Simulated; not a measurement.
# Al2Os2, a composed functional: a self-consistent calculation at fixed positions

Program: an electronic-structure code (development build), plane waves with its own PAW datasets. The cell is a known structure type with other elements put in, at an estimated volume. It was generated, and needn't be a real material.

## Input

Lengths are in Å, energies in eV and positions fractional. Keys for the starting density, mixing and convergence are left out.

```yaml
crystal:
  lattice:
    - [1.64373507, 2.84702884, 0.0]
    - [-1.64373507, 2.84702884, 0.0]
    - [0.0, 0.0, 5.36814918]
  atoms:
    - { symbol: Al, position: [0.3333, 0.3334, 0.0] }
    - { symbol: Al, position: [0.6666, 0.6667, 0.5] }
    - { symbol: Os, position: [0.3333, 0.3334, 0.382] }
    - { symbol: Os, position: [0.6666, 0.6667, 0.882] }
kpoints:
  mp_grid: { grid: [6, 6, 4], shift: [0.0, 0.0, 0.5] }
magnetization:
  spin_polarized: false
scf:
  occupations: { method: cold, width: 0.1781 }
  lower_state_search: "off"
hamiltonian:
  pseudopotentials: { kind: paw }
  xc:
    exchange: { pbe: { weight: 1.0, kappa: 0.819, mu: 0.1127 } }
    correlation: pbesol
basis:
  ecutwfc: 420
```

## Result

- Free energy: -23496.3822 eV per cell, -5874.0956 eV per atom (its zero depends on the PAW datasets)
- Energy extrapolated to zero smearing: -23496.3841 eV per cell
- Valence electrons: 38
- k-points at the start of the run: 26
- Spin: not polarised

Electrons near each atom are the smooth valence density's integral over a sphere (radii in Å: Al 1.40, Os 1.40). The spheres may overlap, only waves up to 11 Å⁻¹ are summed, and the values aren't ionic charges.

| Atom | Electrons |
|---|---|
| Al 1 | 5.67 |
| Al 2 | 5.67 |
| Os 3 | 15.92 |
| Os 4 | 15.92 |

Long-wave Fourier components of the smooth valence density, as its integral over the cell times exp(-iG·r), in electrons:

| h k l | d, Å | Re | Im |
|---|---|---|---|
| 0 1 0 | 2.847 | -9.23 | 0.00 |
| 1 0 0 | 2.847 | -9.23 | 0.00 |
| 1 1 0 | 2.847 | -9.22 | 0.00 |
| 0 0 2 | 2.684 | 2.18 | 16.3 |
| 0 1 1 | 2.515 | -8.80 | 9.22 |
| 0 1 -1 | 2.515 | 8.81 | 9.21 |
| 1 0 1 | 2.515 | -8.81 | 9.21 |
| 1 0 -1 | 2.515 | 8.80 | 9.22 |
| 1 1 1 | 2.515 | 8.81 | -9.22 |
| 1 1 -1 | 2.515 | -8.81 | -9.22 |
| 0 1 2 | 1.953 | -0.33 | -4.96 |
| 0 1 -2 | 1.953 | -0.33 | 4.97 |
| 1 0 2 | 1.953 | -0.33 | -4.97 |
| 1 0 -2 | 1.953 | -0.33 | 4.96 |

This state isn't known to be the ground state.
